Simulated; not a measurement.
# Re2LaAl3, PBE: a self-consistent calculation at fixed positions

Program: an electronic-structure code (development build), plane waves with its own PAW datasets. The cell is a known structure type with other elements put in, then strained and with its atoms displaced. It was generated, and needn't be a real material.

## Input

Lengths are in Å, energies in eV and positions fractional. Keys for the starting density, mixing and convergence are left out.

```yaml
crystal:
  lattice:
    - [5.654327, 0.134882, 0.05902]
    - [-2.710352, 4.550636, -0.077076]
    - [0.045289, -0.042146, 4.370146]
  atoms:
    - { symbol: Re, position: [0.310815, 0.667727, 0.017657] }
    - { symbol: Re, position: [0.675703, 0.345548, 0.99748] }
    - { symbol: La, position: [0.972564, 0.991292, 0.046772] }
    - { symbol: Al, position: [0.482357, 0.976235, 0.492712] }
    - { symbol: Al, position: [0.487765, 0.530039, 0.46856] }
    - { symbol: Al, position: [0.021537, 0.517461, 0.533207] }
kpoints:
  mp_grid: { grid: [4, 4, 4], shift: [0.0, 0.5, 0.0] }
magnetization:
  spin_polarized: false
scf:
  occupations: { method: fermi_dirac }
  lower_state_search: "off"
hamiltonian:
  pseudopotentials: { kind: paw }
  xc: pbe
basis:
  ecutwfc: 420
```

## Result

- Free energy: -29598.6332 eV per cell, -4933.1055 eV per atom (its zero depends on the PAW datasets)
- Energy extrapolated to zero smearing: -29598.5657 eV per cell
- Valence electrons: 50
- k-points at the start of the run: 32
- Spin: not polarised

Electrons near each atom are the smooth valence density's integral over a sphere (radii in Å: Re 1.40, La 1.40, Al 1.40). The spheres may overlap, only waves up to 11 Å⁻¹ are summed, and the values aren't ionic charges.

| Atom | Electrons |
|---|---|
| Re 1 | 13.71 |
| Re 2 | 13.51 |
| La 3 | 8.33 |
| Al 4 | 2.49 |
| Al 5 | 2.45 |
| Al 6 | 2.42 |

Long-wave Fourier components of the smooth valence density, as its integral over the cell times exp(-iG·r), in electrons:

| h k l | d, Å | Re | Im |
|---|---|---|---|
| 1 0 0 | 4.927 | -4.32 | 0.26 |
| 1 -1 0 | 4.715 | -7.59 | 0.30 |
| 0 1 0 | 4.613 | -6.89 | 1.63 |
| 0 0 1 | 4.369 | 24.5 | -3.06 |
| 1 0 1 | 3.281 | -3.02 | 0.10 |
| 1 0 -1 | 3.256 | -1.36 | 1.38 |
| 1 -1 1 | 3.251 | -3.56 | -1.63 |
| 0 1 -1 | 3.205 | -5.41 | 1.16 |
| 1 -1 -1 | 3.160 | -5.73 | 0.36 |
| 0 1 1 | 3.140 | -3.24 | -0.63 |
| 2 -1 0 | 2.824 | 18.1 | 2.88 |
| 1 1 0 | 2.759 | 17.8 | 0.70 |
| 1 -2 0 | 2.647 | 16.9 | 1.94 |
| 2 0 0 | 2.463 | -5.64 | 0.21 |

This state isn't known to be the ground state.
